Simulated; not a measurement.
# TiS2Li, a composed functional +U: a self-consistent calculation at fixed positions

Program: an electronic-structure code (development build), plane waves with its own PAW datasets. The cell is strained, with displaced atoms. It was generated, and needn't be a real material.

## Input

Lengths are in Å, energies in eV and positions fractional. Keys for the starting density, mixing and convergence are left out.

```yaml
crystal:
  lattice:
    - [1.774556, 3.026677, -0.003817]
    - [-1.766104, 3.021797, -0.001624]
    - [-0.003923, -0.00562, 6.285017]
  atoms:
    - { symbol: Ti, position: [0.013198, 0.960209, 0.995187] }
    - { symbol: S, position: [0.288931, 0.380475, 0.225322] }
    - { symbol: S, position: [0.609106, 0.689171, 0.764328] }
    - { symbol: Li, position: [0.010766, 0.982773, 0.507829] }
kpoints:
  mp_grid: { grid: [6, 6, 3], shift: [0.5, 0.0, 0.5] }
magnetization:
  spin_polarized: false
scf:
  occupations: { method: fermi_dirac }
  lower_state_search: "off"
hamiltonian:
  pseudopotentials: { kind: paw }
  xc: { exchange: { rpbe: 0.76, rpw86: 0.24 }, correlation: lda }
  hubbard:
    projectors: all-electron-ortho-atomic
    sites: [{ species: Ti, l: d, u_eff: 5.13 }]
basis:
  ecutwfc: 420
```

## Result

- Free energy: -4589.8727 eV per cell, -1147.4682 eV per atom (its zero depends on the PAW datasets)
- Energy extrapolated to zero smearing: -4589.8467 eV per cell
- Valence electrons: 27
- k-points at the start of the run: 54
- Spin: not polarised

Electrons near each atom are the smooth valence density's integral over a sphere (radii in Å: Ti 1.40, S 1.32, Li 1.40). The spheres may overlap, only waves up to 11 Å⁻¹ are summed, and the values aren't ionic charges.

| Atom | Electrons |
|---|---|
| Ti 1 | 10.94 |
| S 2 | 5.58 |
| S 3 | 5.59 |
| Li 4 | 2.68 |

Eigenvalues of the Hubbard occupation matrices (for one spin):

- Ti 1 3d: 0.09 0.09 0.24 0.31 0.57

Long-wave Fourier components of the smooth valence density, as its integral over the cell times exp(-iG·r), in electrons:

| h k l | d, Å | Re | Im |
|---|---|---|---|
| 0 0 1 | 6.285 | 9.06 | 0.48 |
| 0 0 2 | 3.143 | 3.54 | -0.12 |
| 1 0 0 | 3.059 | 6.36 | -1.74 |
| 0 1 0 | 3.052 | 5.89 | 2.78 |
| 1 1 0 | 3.024 | 6.86 | 1.06 |
| 1 0 -1 | 2.753 | 8.46 | 0.29 |
| 1 0 1 | 2.749 | 1.10 | -1.65 |
| 0 1 1 | 2.745 | 0.71 | 2.59 |
| 0 1 -1 | 2.745 | 8.25 | 0.33 |
| 1 1 -1 | 2.727 | 0.45 | 0.45 |
| 1 1 1 | 2.723 | 8.68 | 1.86 |
| 1 0 -2 | 2.194 | 8.69 | -0.24 |
| 1 0 2 | 2.190 | 7.58 | -0.15 |
| 0 1 2 | 2.189 | 7.47 | 1.57 |

This state isn't known to be the ground state.
